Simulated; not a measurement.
# Cl6Hg2Pb2, a composed functional: a self-consistent calculation at fixed positions

Program: an electronic-structure code (development build), plane waves with its own PAW datasets. The cell is a known structure type with other elements put in, at an estimated volume. It was generated, and needn't be a real material.

## Input

Lengths are in Å, energies in eV and positions fractional. Keys for the starting density, mixing and convergence are left out.

```yaml
crystal:
  lattice:
    - [4.104026, 0.0, 0.0]
    - [2.052013, -6.604154, 0.0]
    - [0.0, 0.0, -10.521391]
  atoms:
    - { symbol: Cl, position: [0.9224, 0.1552, 0.75] }
    - { symbol: Cl, position: [0.0776, 0.8448, 0.25] }
    - { symbol: Hg, position: [0.2489, 0.5022, 0.75] }
    - { symbol: Hg, position: [0.7511, 0.4978, 0.25] }
    - { symbol: Cl, position: [0.6436, 0.7128, 0.9435] }
    - { symbol: Cl, position: [0.3564, 0.2872, 0.4435] }
    - { symbol: Cl, position: [0.3564, 0.2872, 0.0565] }
    - { symbol: Cl, position: [0.6436, 0.7128, 0.5565] }
    - { symbol: Pb, position: [0.0, 0.0, 0.0] }
    - { symbol: Pb, position: [0.0, 0.0, 0.5] }
kpoints:
  mp_grid: { grid: [3, 2, 1], shift: [0, 0, 0] }
magnetization:
  spin_polarized: false
scf:
  occupations: { method: fermi_dirac }
hamiltonian:
  pseudopotentials: { kind: paw }
  xc:
    exchange: pbe
    correlation: pbe
    exx: { coeff: 0.128, omega: 0.214 }
basis:
  ecutwfc: 420
```

## Result

The hybrid ran on the mesh above. Its free energy and density were then corrected to a 5×3×2 mesh, by adding the change that a PBE run showed between the two meshes.

- Free energy: -57932.5036 eV per cell, -5793.2504 eV per atom (its zero depends on the PAW datasets)
- Valence electrons: 110
- k-points at the start of the run: 4
- Spin: not polarised

Electrons near each atom are the smooth valence density's integral over a sphere (radii in Å: Cl 1.28, Hg 1.40, Pb 1.40). The spheres may overlap, only waves up to 11 Å⁻¹ are summed, and the values aren't ionic charges.

| Atom | Electrons |
|---|---|
| Cl 1 | 6.19 |
| Cl 2 | 6.19 |
| Hg 3 | 18.32 |
| Hg 4 | 18.32 |
| Cl 5 | 6.16 |
| Cl 6 | 6.16 |
| Cl 7 | 6.16 |
| Cl 8 | 6.16 |
| Pb 9 | 11.81 |
| Pb 10 | 11.81 |

Long-wave Fourier components of the smooth valence density, as its integral over the cell times exp(-iG·r), in electrons:

| h k l | d, Å | Re | Im |
|---|---|---|---|
| 0 1 0 | 6.604 | -10.9 | 0.00 |
| 0 1 1 | 5.593 | 1.26 | 0.00 |
| 0 1 -1 | 5.593 | -1.26 | 0.00 |
| 0 0 2 | 5.261 | -6.10 | 0.00 |
| 0 1 2 | 4.115 | 40.7 | 0.00 |
| 0 1 -2 | 4.115 | 40.7 | 0.00 |
| 1 0 0 | 3.919 | 15.3 | 0.00 |
| 1 1 0 | 3.919 | 15.3 | 0.00 |
| 1 0 1 | 3.673 | 19.7 | 0.00 |
| 1 0 -1 | 3.673 | -19.7 | 0.00 |
| 1 1 1 | 3.673 | -19.7 | 0.00 |
| 1 1 -1 | 3.673 | 19.7 | 0.00 |
| 0 2 0 | 3.302 | 26.0 | 0.00 |
| 0 2 1 | 3.151 | 10.0 | 0.00 |

This state isn't known to be the ground state.
